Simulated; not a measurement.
# Mn4O8H8, PBE +U: a self-consistent calculation at fixed positions

Program: an electronic-structure code (development build), plane waves with its own PAW datasets. The cell is a known structure type with other elements put in, at an estimated volume. It was generated, and needn't be a real material.

## Input

Lengths are in Å, energies in eV and positions fractional. Keys for the starting density, mixing and convergence are left out.

```yaml
crystal:
  lattice:
    - [4.42839331, -5.30577781, 0.0]
    - [1.4761311, 5.30577781, 0.0]
    - [0.0, 0.0, -5.26560787]
  atoms:
    - { symbol: Mn, position: [0.409, 0.773, 0.75] }
    - { symbol: Mn, position: [0.909, 0.273, 0.75] }
    - { symbol: Mn, position: [0.091, 0.727, 0.25] }
    - { symbol: Mn, position: [0.591, 0.227, 0.25] }
    - { symbol: O, position: [0.22085, 0.33745, 0.7466] }
    - { symbol: O, position: [0.72085, 0.83745, 0.7466] }
    - { symbol: O, position: [0.27915, 0.16255, 0.2466] }
    - { symbol: O, position: [0.77915, 0.66255, 0.2466] }
    - { symbol: O, position: [0.1003, 0.6991, 0.8033] }
    - { symbol: O, position: [0.6003, 0.1991, 0.8033] }
    - { symbol: O, position: [0.3997, 0.8009, 0.3033] }
    - { symbol: O, position: [0.8997, 0.3009, 0.3033] }
    - { symbol: H, position: [0.2471, 0.2587, 0.5882] }
    - { symbol: H, position: [0.7471, 0.7587, 0.5882] }
    - { symbol: H, position: [0.2529, 0.2413, 0.0882] }
    - { symbol: H, position: [0.7529, 0.7413, 0.0882] }
    - { symbol: H, position: [0.04995, 0.85015, 0.8086] }
    - { symbol: H, position: [0.54995, 0.35015, 0.8086] }
    - { symbol: H, position: [0.45005, 0.64985, 0.3086] }
    - { symbol: H, position: [0.95005, 0.14985, 0.3086] }
kpoints:
  mp_grid: { grid: [3, 4, 4], shift: [0.0, 0.0, 0.5] }
magnetization:
  spin_polarized: true
scf:
  occupations: { method: fermi_dirac }
hamiltonian:
  pseudopotentials: { kind: paw }
  xc: pbe
  hubbard:
    projectors: all-electron-ortho-atomic
    sites: [{ species: Mn, l: d, u: 6.75, j: 0.65 }]
basis:
  ecutwfc: 420
```

## Result

- Free energy: -20256.1004 eV per cell, -1012.8050 eV per atom (its zero depends on the PAW datasets)
- Energy extrapolated to zero smearing: -20256.1001 eV per cell
- Valence electrons: 116
- k-points at the start of the run: 24 (the crystal's symmetry wasn't imposed)
- Spin: collinear
- Total spin moment of the cell: about 0.0 μB

Electrons near each atom are the smooth valence density's integral over a sphere (radii in Å: Mn 1.40, O 0.95, H 0.66). The spheres may overlap, only waves up to 11 Å⁻¹ are summed, and the values aren't ionic charges. The spin moments are the program's own, from other spheres that don't overlap.

| Atom | Electrons | Spin moment, μB |
|---|---|---|
| Mn 1 | 14.79 | 3.97 |
| Mn 2 | 14.79 | 3.97 |
| Mn 3 | 14.79 | -3.97 |
| Mn 4 | 14.79 | -3.97 |
| O 5 | 5.91 | 0.02 |
| O 6 | 5.91 | 0.02 |
| O 7 | 5.91 | -0.02 |
| O 8 | 5.91 | -0.02 |
| O 9 | 5.87 | 0.01 |
| O 10 | 5.87 | 0.01 |
| O 11 | 5.87 | -0.01 |
| O 12 | 5.87 | -0.01 |
| H 13 | 0.97 | 0.00 |
| H 14 | 0.97 | 0.00 |
| H 15 | 0.97 | 0.00 |
| H 16 | 0.97 | 0.00 |
| H 17 | 0.82 | 0.01 |
| H 18 | 0.82 | 0.01 |
| H 19 | 0.82 | -0.01 |
| H 20 | 0.82 | -0.01 |

Long-wave Fourier components of the smooth valence density, as its integral over the cell times exp(-iG·r), in electrons:

| h k l | d, Å | Re | Im |
|---|---|---|---|
| 1 -1 0 | 5.306 | -31.5 | 0.00 |
| 1 -1 1 | 3.737 | -35.1 | -5.33 |
| 1 -1 -1 | 3.737 | 35.1 | -5.33 |
| 2 0 0 | 2.844 | 5.12 | 0.00 |
| 1 1 0 | 2.844 | 5.12 | 0.00 |
| 2 -2 0 | 2.653 | 2.28 | 0.00 |
| 0 0 2 | 2.633 | -68.4 | 9.05 |
| 2 0 1 | 2.502 | -12.8 | -5.02 |
| 2 0 -1 | 2.502 | 12.8 | -5.02 |
| 1 1 1 | 2.502 | 12.8 | 5.02 |
| 1 1 -1 | 2.502 | -12.8 | 5.02 |
| 2 -2 1 | 2.369 | 7.20 | 3.83 |
| 2 -2 -1 | 2.369 | -7.20 | 3.83 |
| 1 -1 2 | 2.358 | 21.8 | -9.03 |

This state isn't known to be the ground state.
